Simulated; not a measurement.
# BeCo, r2SCAN: a self-consistent calculation at fixed positions

Program: an electronic-structure code (development build), plane waves with its own PAW datasets. The cell is strained, with displaced atoms. It was generated, and needn't be a real material.

## Input

Lengths are in Å, energies in eV and positions fractional. Keys for the starting density, mixing and convergence are left out.

```yaml
crystal:
  lattice:
    - [2.553582, 0.002852, -0.010518]
    - [0.002852, 2.572118, -0.00385]
    - [-0.010518, -0.00385, 2.61785]
  atoms:
    - { symbol: Be, position: [0.040701, 0.028515, 0.967828] }
    - { symbol: Co, position: [0.463193, 0.451543, 0.452115] }
kpoints:
  mp_grid: { grid: [7, 7, 7], shift: [0.0, 0.0, 0.5] }
magnetization:
  spin_polarized: false
scf:
  occupations: { method: fermi_dirac }
  lower_state_search: "off"
hamiltonian:
  pseudopotentials: { kind: paw }
  xc: r2scan
basis:
  ecutwfc: 500
```

## Result

- Free energy: -5224.9222 eV per cell, -2612.4611 eV per atom (its zero depends on the PAW datasets)
- Energy extrapolated to zero smearing: -5224.8940 eV per cell
- Valence electrons: 19
- k-points at the start of the run: 172
- Spin: not polarised

Electrons near each atom are the smooth valence density's integral over a sphere (radii in Å: Be 1.31, Co 1.39). The spheres may overlap, only waves up to 11 Å⁻¹ are summed, and the values aren't ionic charges.

| Atom | Electrons |
|---|---|
| Be 1 | 2.89 |
| Co 2 | 17.32 |

Long-wave Fourier components of the smooth valence density, as its integral over the cell times exp(-iG·r), in electrons:

| h k l | d, Å | Re | Im |
|---|---|---|---|
| 0 0 1 | 2.618 | -10.7 | -3.39 |
| 0 1 0 | 2.572 | -10.6 | -3.59 |
| 1 0 0 | 2.554 | -10.8 | -2.78 |
| 0 1 -1 | 1.837 | 8.81 | 0.03 |
| 1 0 -1 | 1.835 | 8.78 | -0.62 |
| 0 1 1 | 1.832 | 7.22 | 4.99 |
| 1 0 1 | 1.821 | 7.51 | 4.42 |
| 1 1 0 | 1.814 | 7.45 | 4.43 |
| 1 -1 0 | 1.810 | 8.67 | -0.64 |
| 1 1 -1 | 1.497 | -6.95 | -1.60 |
| 1 -1 -1 | 1.491 | -6.64 | 2.60 |
| 1 -1 1 | 1.486 | -6.91 | -1.59 |
| 1 1 1 | 1.486 | -4.79 | -5.18 |
| 0 0 2 | 1.309 | 4.75 | 3.27 |

This state isn't known to be the ground state.
